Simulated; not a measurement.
# Ca4Ga4Pt4, r2SCAN +U: a self-consistent calculation at fixed positions

Program: an electronic-structure code (development build), plane waves with its own PAW datasets. The cell is strained, with displaced atoms. It was generated, and needn't be a real material.

## Input

Lengths are in Å, energies in eV and positions fractional. Keys for the starting density, mixing and convergence are left out.

```yaml
crystal:
  lattice:
    - [7.074038, -0.009238, 0.036159]
    - [-0.005695, 4.417404, 0.044808]
    - [0.038227, 0.076839, 7.541458]
  atoms:
    - { symbol: Ca, position: [0.007056, 0.25578, 0.698485] }
    - { symbol: Ca, position: [0.479876, 0.70794, 0.18195] }
    - { symbol: Ca, position: [0.540406, 0.242051, 0.803407] }
    - { symbol: Ca, position: [0.973052, 0.724763, 0.328412] }
    - { symbol: Ga, position: [0.189769, 0.290934, 0.073351] }
    - { symbol: Ga, position: [0.351855, 0.731382, 0.602145] }
    - { symbol: Ga, position: [0.644368, 0.210737, 0.41326] }
    - { symbol: Ga, position: [0.773329, 0.762124, 0.927383] }
    - { symbol: Pt, position: [0.287325, 0.270718, 0.372936] }
    - { symbol: Pt, position: [0.208165, 0.738983, 0.882425] }
    - { symbol: Pt, position: [0.776806, 0.231961, 0.0755] }
    - { symbol: Pt, position: [0.717333, 0.758693, 0.58931] }
kpoints:
  mp_grid: { grid: [3, 4, 3], shift: [0.5, 0.0, 0.5] }
magnetization:
  spin_polarized: false
scf:
  occupations: { method: fermi_dirac }
  lower_state_search: "off"
hamiltonian:
  pseudopotentials: { kind: paw }
  xc: r2scan
  hubbard:
    projectors: all-electron-ortho-atomic
    sites: [{ species: Pt, l: d, u_eff: 3.31 }]
basis:
  ecutwfc: 500
```

## Result

- Free energy: -72600.6480 eV per cell, -6050.0540 eV per atom (its zero depends on the PAW datasets)
- Energy extrapolated to zero smearing: -72600.5440 eV per cell
- Valence electrons: 164
- k-points at the start of the run: 19
- Spin: not polarised

Electrons near each atom are the smooth valence density's integral over a sphere (radii in Å: Ca 1.40, Ga 1.40, Pt 1.40). The spheres may overlap, only waves up to 11 Å⁻¹ are summed, and the values aren't ionic charges.

| Atom | Electrons |
|---|---|
| Ca 1 | 8.49 |
| Ca 2 | 8.58 |
| Ca 3 | 8.65 |
| Ca 4 | 8.51 |
| Ga 5 | 12.25 |
| Ga 6 | 12.19 |
| Ga 7 | 12.19 |
| Ga 8 | 12.31 |
| Pt 9 | 17.22 |
| Pt 10 | 17.21 |
| Pt 11 | 17.21 |
| Pt 12 | 17.28 |

Eigenvalues of the Hubbard occupation matrices (for one spin):

- Pt 9 5d: 0.91 0.92 0.93 0.95 0.97
- Pt 10 5d: 0.91 0.92 0.93 0.95 0.96
- Pt 11 5d: 0.92 0.92 0.93 0.95 0.96
- Pt 12 5d: 0.91 0.93 0.93 0.95 0.96

Long-wave Fourier components of the smooth valence density, as the integral over the cell of the density times exp(-iG·r), in electrons:

| h k l | d, Å | Re | Im |
|---|---|---|---|
| 0 0 1 | 7.540 | 2.70 | 2.37 |
| 1 0 0 | 7.074 | -8.33 | 3.18 |
| 1 0 1 | 5.185 | 12.3 | 1.57 |
| 1 0 -1 | 5.133 | 17.5 | -1.17 |
| 0 1 0 | 4.417 | -3.97 | 0.38 |
| 0 1 1 | 3.845 | -28.6 | -1.41 |
| 0 1 -1 | 3.778 | 25.2 | -6.24 |
| 0 0 2 | 3.770 | 15.4 | 3.60 |
| 1 -1 0 | 3.751 | 0.94 | 11.6 |
| 1 1 0 | 3.742 | -3.47 | 10.3 |
| 2 0 0 | 3.537 | -43.3 | -5.53 |
| 1 1 1 | 3.382 | 17.6 | 4.17 |
| 1 -1 -1 | 3.374 | -6.30 | 10.1 |
| 1 -1 1 | 3.343 | -11.6 | -2.83 |

This state isn't known to be the ground state.
